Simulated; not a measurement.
# Pt4Sm2, a composed functional: a self-consistent calculation at fixed positions

Program: an electronic-structure code (development build), plane waves with its own PAW datasets. The cell is a known structure type with other elements put in, at an estimated volume. It was generated, and needn't be a real material.

## Input

Lengths are in Å, energies in eV and positions fractional. Keys for the starting density, mixing and convergence are left out.

```yaml
crystal:
  lattice:
    - [0.0, 3.840971, 3.840971]
    - [3.840971, 0.0, 3.840971]
    - [3.840971, 3.840971, 0.0]
  atoms:
    - { symbol: Pt, position: [0.625, 0.625, 0.625], spin: 0.0 }
    - { symbol: Pt, position: [0.125, 0.625, 0.625], spin: 0.0 }
    - { symbol: Pt, position: [0.625, 0.625, 0.125], spin: 0.0 }
    - { symbol: Pt, position: [0.625, 0.125, 0.625], spin: 0.0 }
    - { symbol: Sm, position: [0.0, 0.0, 0.0], spin: 5.0 }
    - { symbol: Sm, position: [0.25, 0.25, 0.25], spin: 5.0 }
kpoints:
  mp_grid: { grid: [4, 4, 4], shift: [0, 0, 0] }
magnetization:
  spin_polarized: true
scf:
  occupations: { method: fermi_dirac }
hamiltonian:
  pseudopotentials: { kind: paw }
  xc:
    exchange: pbe
    correlation: pbe
    exx: { coeff: 0.168, omega: 0.195 }
basis:
  ecutwfc: 420
```

## Result

- Free energy: -66595.7156 eV per cell, -11099.2859 eV per atom (its zero depends on the PAW datasets)
- Energy extrapolated to zero smearing: -66595.6433 eV per cell
- Valence electrons: 104
- k-points at the start of the run: 8
- Spin: collinear
- Total spin moment of the cell: about 11.4 μB

Electrons near each atom are the smooth valence density's integral over a sphere (radii in Å: Pt 1.40, Sm 1.40). The spheres may overlap, only waves up to 11 Å⁻¹ are summed, and the values aren't ionic charges. The spin moments are the program's own, from other spheres that don't overlap.

| Atom | Electrons | Spin moment, μB |
|---|---|---|
| Pt 1 | 17.16 | -0.04 |
| Pt 2 | 17.16 | -0.04 |
| Pt 3 | 17.16 | -0.04 |
| Pt 4 | 17.16 | -0.04 |
| Sm 5 | 13.80 | 5.59 |
| Sm 6 | 13.80 | 5.59 |

Long-wave Fourier components of the smooth valence density, as its integral over the cell times exp(-iG·r), in electrons:

| h k l | d, Å | Re | Im |
|---|---|---|---|
| 0 0 1 | 4.435 | -8.40 | 8.40 |
| 0 1 0 | 4.435 | -8.39 | 8.39 |
| 1 0 0 | 4.435 | -8.39 | 8.39 |
| 1 1 1 | 4.435 | -8.39 | -8.39 |
| 1 2 1 | 2.716 | 15.6 | 0.00 |
| 2 1 1 | 2.716 | 15.6 | -0.01 |
| 0 1 -1 | 2.716 | 15.6 | 0.00 |
| 1 0 -1 | 2.716 | 15.6 | 0.00 |
| 1 1 2 | 2.716 | 15.6 | 0.00 |
| 1 -1 0 | 2.716 | 15.6 | 0.00 |
| 0 1 2 | 2.316 | 17.9 | 17.9 |
| 0 2 1 | 2.316 | 17.9 | 17.9 |
| 1 0 2 | 2.316 | 17.9 | 17.9 |
| 1 1 -1 | 2.316 | 17.9 | -17.9 |

This state isn't known to be the ground state. An open f shell has many self-consistent states, and a run often ends in a higher one.
